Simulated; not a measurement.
# KAs, HSE06: a self-consistent calculation at fixed positions

Program: an electronic-structure code (development build), plane waves with its own PAW datasets. The cell is a known structure type with other elements put in, at an estimated volume. It was generated, and needn't be a real material.

## Input

Lengths are in Å, energies in eV and positions fractional. Keys for the starting density, mixing and convergence are left out.

```yaml
crystal:
  lattice:
    - [0.0, 3.063754, 3.063754]
    - [3.063754, 0.0, 3.063754]
    - [3.063754, 3.063754, 0.0]
  atoms:
    - { symbol: K, position: [0.0, 0.0, 0.0] }
    - { symbol: As, position: [0.5, 0.5, 0.5] }
kpoints:
  mp_grid: { grid: [3, 3, 3], shift: [0, 0, 0] }
magnetization:
  spin_polarized: false
scf:
  occupations: { method: gaussian, width: 0.0297 }
hamiltonian:
  pseudopotentials: { kind: paw }
  xc: hse06
basis:
  ecutwfc: 420
```

## Result

The hybrid ran on the mesh above. Its free energy and density were then corrected to a 5×5×5 mesh, by adding the change that a PBE run showed between the two meshes.

- Free energy: -6394.0906 eV per cell, -3197.0453 eV per atom (its zero depends on the PAW datasets)
- Valence electrons: 24
- k-points at the start of the run: 4
- Spin: not polarised

Electrons near each atom are the smooth valence density's integral over a sphere (radii in Å: K 1.40, As 1.40). The spheres may overlap, only waves up to 11 Å⁻¹ are summed, and the values aren't ionic charges.

| Atom | Electrons |
|---|---|
| K 1 | 7.94 |
| As 2 | 13.72 |

Long-wave Fourier components of the smooth valence density, as its integral over the cell times exp(-iG·r), in electrons:

| h k l | d, Å | Re | Im |
|---|---|---|---|
| 1 1 1 | 3.538 | -5.27 | 0.00 |
| 0 0 1 | 3.538 | -5.27 | 0.00 |
| 0 1 0 | 3.538 | -5.27 | 0.00 |
| 1 0 0 | 3.538 | -5.27 | 0.00 |
| 0 1 1 | 3.064 | 15.2 | 0.00 |
| 1 0 1 | 3.064 | 15.2 | 0.00 |
| 1 1 0 | 3.064 | 15.2 | 0.00 |
| 1 2 1 | 2.166 | 11.1 | 0.00 |
| 2 1 1 | 2.166 | 11.1 | 0.00 |
| 0 1 -1 | 2.166 | 11.1 | 0.00 |
| 1 0 -1 | 2.166 | 11.1 | 0.00 |
| 1 1 2 | 2.166 | 11.1 | 0.00 |
| 1 -1 0 | 2.166 | 11.1 | 0.00 |
| 1 2 2 | 1.847 | -4.06 | 0.00 |

This state isn't known to be the ground state.
